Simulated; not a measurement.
# Ru4Sm6Si4, r2SCAN: a self-consistent calculation at fixed positions

Program: an electronic-structure code (development build), plane waves with its own PAW datasets. The cell is a known structure type with other elements put in, at an estimated volume. It was generated, and needn't be a real material.

## Input

Lengths are in Å, energies in eV and positions fractional. Keys for the starting density, mixing and convergence are left out.

```yaml
crystal:
  lattice:
    - [4.09679, 0.0, 0.0]
    - [2.048395, -5.296458, 0.0]
    - [0.0, 0.0, -13.274943]
  atoms:
    - { symbol: Ru, position: [0.81472, 0.37056, 0.75] }
    - { symbol: Ru, position: [0.18528, 0.62944, 0.25] }
    - { symbol: Sm, position: [0.5176, 0.9648, 0.75] }
    - { symbol: Sm, position: [0.4824, 0.0352, 0.25] }
    - { symbol: Si, position: [0.9393, 0.1214, 0.9112] }
    - { symbol: Si, position: [0.0607, 0.8786, 0.4112] }
    - { symbol: Si, position: [0.0607, 0.8786, 0.0888] }
    - { symbol: Si, position: [0.9393, 0.1214, 0.5888] }
    - { symbol: Ru, position: [0.5, 0.0, 0.0] }
    - { symbol: Ru, position: [0.5, 0.0, 0.5] }
    - { symbol: Sm, position: [0.22592, 0.54816, 0.89607] }
    - { symbol: Sm, position: [0.77408, 0.45184, 0.39607] }
    - { symbol: Sm, position: [0.77408, 0.45184, 0.10393] }
    - { symbol: Sm, position: [0.22592, 0.54816, 0.60393] }
kpoints:
  mp_grid: { grid: [5, 4, 2], shift: [0.0, 0.0, 0.5] }
magnetization:
  spin_polarized: false
scf:
  occupations: { method: cold, width: 0.0183 }
hamiltonian:
  pseudopotentials: { kind: paw }
  xc: r2scan
basis:
  ecutwfc: 500
```

## Result

- Free energy: -75645.8945 eV per cell, -5403.2782 eV per atom (its zero depends on the PAW datasets)
- Energy extrapolated to zero smearing: -75645.8945 eV per cell
- Valence electrons: 176
- k-points at the start of the run: 11
- Spin: not polarised

Electrons near each atom are the smooth valence density's integral over a sphere (radii in Å: Ru 1.40, Sm 1.40, Si 1.40). The spheres may overlap, only waves up to 11 Å⁻¹ are summed, and the values aren't ionic charges.

| Atom | Electrons |
|---|---|
| Ru 1 | 15.30 |
| Ru 2 | 15.30 |
| Sm 3 | 13.78 |
| Sm 4 | 13.78 |
| Si 5 | 3.67 |
| Si 6 | 3.67 |
| Si 7 | 3.67 |
| Si 8 | 3.67 |
| Ru 9 | 15.32 |
| Ru 10 | 15.32 |
| Sm 11 | 13.78 |
| Sm 12 | 13.78 |
| Sm 13 | 13.78 |
| Sm 14 | 13.78 |

Long-wave Fourier components of the smooth valence density, as its integral over the cell times exp(-iG·r), in electrons:

| h k l | d, Å | Re | Im |
|---|---|---|---|
| 0 0 2 | 6.638 | -7.56 | 0.00 |
| 0 1 0 | 5.296 | -7.35 | 0.00 |
| 0 1 1 | 4.919 | 8.75 | 0.00 |
| 0 1 -1 | 4.919 | -8.75 | 0.00 |
| 0 1 2 | 4.140 | 11.0 | 0.00 |
| 0 1 -2 | 4.140 | 11.0 | 0.00 |
| 1 0 0 | 3.821 | -22.0 | 0.00 |
| 1 1 0 | 3.821 | -22.0 | 0.00 |
| 1 0 1 | 3.672 | 0.10 | 0.00 |
| 1 0 -1 | 3.672 | -0.10 | 0.00 |
| 1 1 1 | 3.672 | -0.13 | 0.00 |
| 1 1 -1 | 3.672 | 0.13 | 0.00 |
| 0 1 3 | 3.396 | -18.1 | 0.00 |
| 0 1 -3 | 3.396 | 18.1 | 0.00 |

This state isn't known to be the ground state.
